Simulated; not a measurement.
# Ag4S6Ge2, r2SCAN: a self-consistent calculation at fixed positions

Program: an electronic-structure code (development build), plane waves with its own PAW datasets. The cell is a crystal's, with a point defect. It was generated, and needn't be a real material.

## Input

Lengths are in Å, energies in eV and positions fractional. Keys for the starting density, mixing and convergence are left out.

```yaml
crystal:
  lattice:
    - [5.970124, 3.616743, -0.013025]
    - [5.991146, -3.651757, 0.018095]
    - [-0.002727, 0.027889, -6.477101]
  atoms:
    - { symbol: Ag, position: [0.996739, 0.296271, 0.032398] }
    - { symbol: Ag, position: [0.989201, 0.693963, 0.523442] }
    - { symbol: Ag, position: [0.675923, 0.004958, 0.033118] }
    - { symbol: Ag, position: [0.334164, 0.977098, 0.504063] }
    - { symbol: S, position: [0.326023, 0.675886, 0.715862] }
    - { symbol: S, position: [0.691723, 0.309803, 0.192227] }
    - { symbol: S, position: [0.93651, 0.341787, 0.610159] }
    - { symbol: S, position: [0.047556, 0.673894, 0.091921] }
    - { symbol: Ge, position: [0.702727, 0.039489, 0.602259] }
    - { symbol: S, position: [0.333023, 0.947453, 0.09567] }
    - { symbol: S, position: [0.421117, 0.595969, 0.038642] }
    - { symbol: Ge, position: [0.566177, 0.424651, 0.539898] }
kpoints:
  mp_grid: { grid: [3, 3, 3], shift: [0.5, 0.0, 0.0] }
magnetization:
  spin_polarized: false
scf:
  occupations: { method: fermi_dirac }
  lower_state_search: "off"
hamiltonian:
  pseudopotentials: { kind: paw }
  xc: r2scan
basis:
  ecutwfc: 500
```

## Result

- Free energy: -44451.5635 eV per cell, -3704.2970 eV per atom (its zero depends on the PAW datasets)
- Energy extrapolated to zero smearing: -44451.4544 eV per cell
- Valence electrons: 140
- k-points at the start of the run: 14
- Spin: not polarised

Electrons near each atom are the smooth valence density's integral over a sphere (radii in Å: Ag 1.40, S 1.32, Ge 1.40). The spheres may overlap, only waves up to 11 Å⁻¹ are summed, and the values aren't ionic charges.

| Atom | Electrons |
|---|---|
| Ag 1 | 18.02 |
| Ag 2 | 18.00 |
| Ag 3 | 18.01 |
| Ag 4 | 17.90 |
| S 5 | 5.54 |
| S 6 | 5.47 |
| S 7 | 5.20 |
| S 8 | 5.14 |
| Ge 9 | 12.80 |
| S 10 | 5.26 |
| S 11 | 5.32 |
| Ge 12 | 13.17 |

Long-wave Fourier components of the smooth valence density, as the integral over the cell of the density times exp(-iG·r), in electrons:

| h k l | d, Å | Re | Im |
|---|---|---|---|
| 0 0 1 | 6.477 | -12.9 | 3.29 |
| 0 1 0 | 6.228 | 15.9 | -2.82 |
| 1 0 0 | 6.195 | 1.46 | 13.3 |
| 1 1 0 | 5.981 | -1.46 | 6.54 |
| 0 1 -1 | 4.507 | 5.68 | -16.7 |
| 1 0 1 | 4.492 | 7.21 | 5.64 |
| 0 1 1 | 4.472 | -2.20 | -18.3 |
| 1 0 -1 | 4.462 | 10.6 | 10.5 |
| 1 1 -1 | 4.396 | 1.09 | -10.6 |
| 1 1 1 | 4.392 | -11.7 | -4.36 |
| 1 -1 0 | 3.634 | -33.6 | 2.61 |
| 1 2 0 | 3.504 | -46.9 | 0.77 |
| 2 1 0 | 3.487 | -53.3 | 0.19 |
| 0 0 2 | 3.239 | 62.2 | -42.3 |

This state isn't known to be the ground state.
